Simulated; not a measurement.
# O24Ca8Pt8, PBE: a self-consistent calculation at fixed positions

Program: an electronic-structure code (development build), plane waves with its own PAW datasets. The cell is a slab in vacuum. It was generated, and needn't be a real material.

## Input

Lengths are in Å, energies in eV and positions fractional. Keys for the starting density, mixing and convergence are left out.

```yaml
crystal:
  lattice:
    - [3.206273, 0.0, 0.0]
    - [-1.506345, -8.552418, 0.0]
    - [0.0, 0.0, 28.369994]
  atoms:
    - { symbol: O, position: [0.08753, 0.528453, 0.113621] }
    - { symbol: O, position: [0.442549, 0.256739, 0.259528] }
    - { symbol: O, position: [0.701882, 0.965146, 0.412226] }
    - { symbol: O, position: [0.938041, 0.712016, 0.566498] }
    - { symbol: O, position: [0.387685, 0.988936, 0.136793] }
    - { symbol: O, position: [0.624087, 0.707073, 0.281289] }
    - { symbol: O, position: [0.981187, 0.425711, 0.433406] }
    - { symbol: O, position: [0.305651, 0.180616, 0.576569] }
    - { symbol: Ca, position: [0.288112, 0.724024, 0.01363] }
    - { symbol: Ca, position: [0.540717, 0.438368, 0.162195] }
    - { symbol: Ca, position: [0.850882, 0.177204, 0.304458] }
    - { symbol: Ca, position: [0.177043, 0.929385, 0.458851] }
    - { symbol: Ca, position: [0.901397, 0.089365, 0.0957] }
    - { symbol: Ca, position: [0.354027, 0.815286, 0.238845] }
    - { symbol: Ca, position: [0.556669, 0.539224, 0.382944] }
    - { symbol: Ca, position: [0.773846, 0.252582, 0.526989] }
    - { symbol: O, position: [0.879994, 0.808199, 0.090985] }
    - { symbol: O, position: [0.065956, 0.56042, 0.246068] }
    - { symbol: O, position: [0.425375, 0.298145, 0.370921] }
    - { symbol: O, position: [0.802911, 0.990977, 0.514047] }
    - { symbol: O, position: [0.49846, 0.317071, 0.078977] }
    - { symbol: O, position: [0.779035, 0.029009, 0.228069] }
    - { symbol: O, position: [0.148309, 0.745697, 0.365937] }
    - { symbol: O, position: [0.48804, 0.488182, 0.521296] }
    - { symbol: O, position: [0.437717, 0.018885, 0.018626] }
    - { symbol: O, position: [0.71065, 0.737739, 0.172868] }
    - { symbol: O, position: [0.082571, 0.448737, 0.316466] }
    - { symbol: O, position: [0.331509, 0.188179, 0.460016] }
    - { symbol: O, position: [0.680205, 0.524176, 0.020279] }
    - { symbol: O, position: [0.005617, 0.218739, 0.169625] }
    - { symbol: O, position: [0.302588, 0.934302, 0.322848] }
    - { symbol: O, position: [0.628663, 0.667327, 0.460305] }
    - { symbol: Pt, position: [0.278791, 0.771362, 0.122464] }
    - { symbol: Pt, position: [0.591968, 0.507009, 0.273646] }
    - { symbol: Pt, position: [0.833995, 0.210754, 0.423994] }
    - { symbol: Pt, position: [0.117437, 0.923384, 0.569837] }
    - { symbol: Pt, position: [0.07704, 0.393007, 0.04835] }
    - { symbol: Pt, position: [0.442163, 0.150808, 0.195762] }
    - { symbol: Pt, position: [0.718962, 0.875281, 0.34263] }
    - { symbol: Pt, position: [0.943622, 0.564377, 0.491483] }
kpoints:
  mp_grid: { grid: [6, 2, 1], shift: [0.0, 0.5, 0.0] }
magnetization:
  spin_polarized: false
scf:
  occupations: { method: fermi_dirac }
  lower_state_search: "off"
hamiltonian:
  pseudopotentials: { kind: paw }
  xc: pbe
basis:
  ecutwfc: 420
```

## Result

- Free energy: -128308.7843 eV per cell, -3207.7196 eV per atom (its zero depends on the PAW datasets)
- Energy extrapolated to zero smearing: -128308.4427 eV per cell
- Valence electrons: 368
- k-points at the start of the run: 6
- Spin: not polarised

Electrons near each atom are the smooth valence density's integral over a sphere (radii in Å: O 0.95, Ca 1.40, Pt 1.40). The spheres may overlap, only waves up to 11 Å⁻¹ are summed, and the values aren't ionic charges.

| Atom | Electrons |
|---|---|
| O 1 | 5.62 |
| O 2 | 5.72 |
| O 3 | 5.69 |
| O 4 | 5.51 |
| O 5 | 5.80 |
| O 6 | 5.98 |
| O 7 | 5.77 |
| O 8 | 5.52 |
| Ca 9 | 8.46 |
| Ca 10 | 8.73 |
| Ca 11 | 8.83 |
| Ca 12 | 9.06 |
| Ca 13 | 8.79 |
| Ca 14 | 9.29 |
| Ca 15 | 8.78 |
| Ca 16 | 8.82 |
| O 17 | 6.01 |
| O 18 | 6.00 |
| O 19 | 5.56 |
| O 20 | 5.64 |
| O 21 | 5.78 |
| O 22 | 5.75 |
| O 23 | 5.68 |
| O 24 | 5.85 |
| O 25 | 5.34 |
| O 26 | 5.61 |
| O 27 | 5.66 |
| O 28 | 5.83 |
| O 29 | 5.64 |
| O 30 | 5.94 |
| O 31 | 6.17 |
| O 32 | 5.86 |
| Pt 33 | 18.18 |
| Pt 34 | 18.48 |
| Pt 35 | 17.62 |
| Pt 36 | 17.01 |
| Pt 37 | 17.37 |
| Pt 38 | 17.98 |
| Pt 39 | 18.29 |
| Pt 40 | 18.16 |

Long-wave Fourier components of the smooth valence density, as its integral over the cell times exp(-iG·r), in electrons:

| h k l | d, Å | Re | Im |
|---|---|---|---|
| 0 0 1 | 28.370 | -54.9 | -182 |
| 0 0 2 | 14.185 | 41.5 | -27.5 |
| 0 0 3 | 9.457 | -30.9 | -25.0 |
| 0 1 0 | 8.552 | 0.29 | 2.82 |
| 0 1 1 | 8.188 | -15.2 | 8.46 |
| 0 1 -1 | 8.188 | -12.3 | -3.36 |
| 0 1 2 | 7.324 | -3.66 | -12.0 |
| 0 1 -2 | 7.324 | -9.69 | 8.35 |
| 0 0 4 | 7.093 | 17.2 | -38.0 |
| 0 1 3 | 6.343 | -17.8 | 21.6 |
| 0 1 -3 | 6.343 | -2.02 | 0.44 |
| 0 0 5 | 5.674 | -11.5 | -3.79 |
| 0 1 4 | 5.459 | -10.6 | -1.86 |
| 0 1 -4 | 5.459 | -54.1 | -16.1 |

This state isn't known to be the ground state.
